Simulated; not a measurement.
# C2H4, a composed functional: a self-consistent calculation at fixed positions

Program: an electronic-structure code (development build), plane waves with its own PAW datasets. The system is an isolated atom, molecule or cluster in a periodic box.

## Input

Lengths are in Å, energies in eV and positions fractional. Keys for the starting density, mixing and convergence are left out.

```yaml
crystal:
  lattice:
    - [11.558031, 0.0, 0.0]
    - [0.0, 11.025918, 0.0]
    - [0.0, 0.0, 12.064316]
  atoms:
    - { symbol: C, position: [0.528795631, 0.558096257, 0.542184996], spin: 1.0 }
    - { symbol: C, position: [0.421082315, 0.52978645, 0.465591737], spin: 1.0 }
    - { symbol: H, position: [0.593032936, 0.491204961, 0.526574402] }
    - { symbol: H, position: [0.496445234, 0.538561683, 0.620489882] }
    - { symbol: H, position: [0.406967064, 0.435429056, 0.456544309] }
    - { symbol: H, position: [0.433028615, 0.564570944, 0.379510118] }
kpoints:
  mp_grid: { grid: [1, 1, 1], shift: [0, 0, 0] }
magnetization:
  spin_polarized: true
scf:
  occupations: { method: cold, width: 0.0827 }
  lower_state_search: full
hamiltonian:
  pseudopotentials: { kind: paw }
  xc:
    exchange: pbe
    correlation: pbe
    exx: { coeff: 0.245, omega: 0.18 }
basis:
  ecutwfc: 420
```

## Result

- Free energy: -561.7224 eV per cell, -93.6204 eV per atom (its zero depends on the PAW datasets)
- Valence electrons: 12
- k-points at the start of the run: 1
- Spin: collinear
- Total spin moment of the cell: about 0.0 μB

Electrons near each atom are the smooth valence density's integral over a sphere (radii in Å: C 1.06, H 0.66). The spheres may overlap, only waves up to 11 Å⁻¹ are summed, and the values aren't ionic charges. The spin moments are the program's own, from other spheres that don't overlap.

| Atom | Electrons | Spin moment, μB |
|---|---|---|
| C 1 | 4.23 | 0.16 |
| C 2 | 4.16 | -0.17 |
| H 3 | 0.90 | -0.01 |
| H 4 | 0.95 | -0.01 |
| H 5 | 0.91 | 0.02 |
| H 6 | 0.85 | 0.01 |

Long-wave Fourier components of the smooth valence density, as its integral over the cell times exp(-iG·r), in electrons:

| h k l | d, Å | Re | Im |
|---|---|---|---|
| 0 0 1 | 12.064 | -10.8 | 0.10 |
| 1 0 0 | 11.558 | -10.6 | -1.57 |
| 0 1 0 | 11.026 | -11.0 | 2.36 |
| 1 0 1 | 8.346 | 8.53 | 1.15 |
| 1 0 -1 | 8.346 | 10.6 | 1.64 |
| 0 1 1 | 8.139 | 9.75 | -2.15 |
| 0 1 -1 | 8.139 | 10.2 | -1.98 |
| 1 1 0 | 7.978 | 9.82 | -0.72 |
| 1 -1 0 | 7.978 | 9.68 | 3.63 |
| 1 1 1 | 6.655 | -7.66 | 0.66 |
| 1 1 -1 | 6.655 | -9.99 | 0.57 |
| 1 -1 1 | 6.655 | -8.02 | -2.80 |
| 1 -1 -1 | 6.655 | -9.49 | -3.60 |
| 0 0 2 | 6.032 | 7.93 | -0.15 |

This state isn't known to be the ground state.
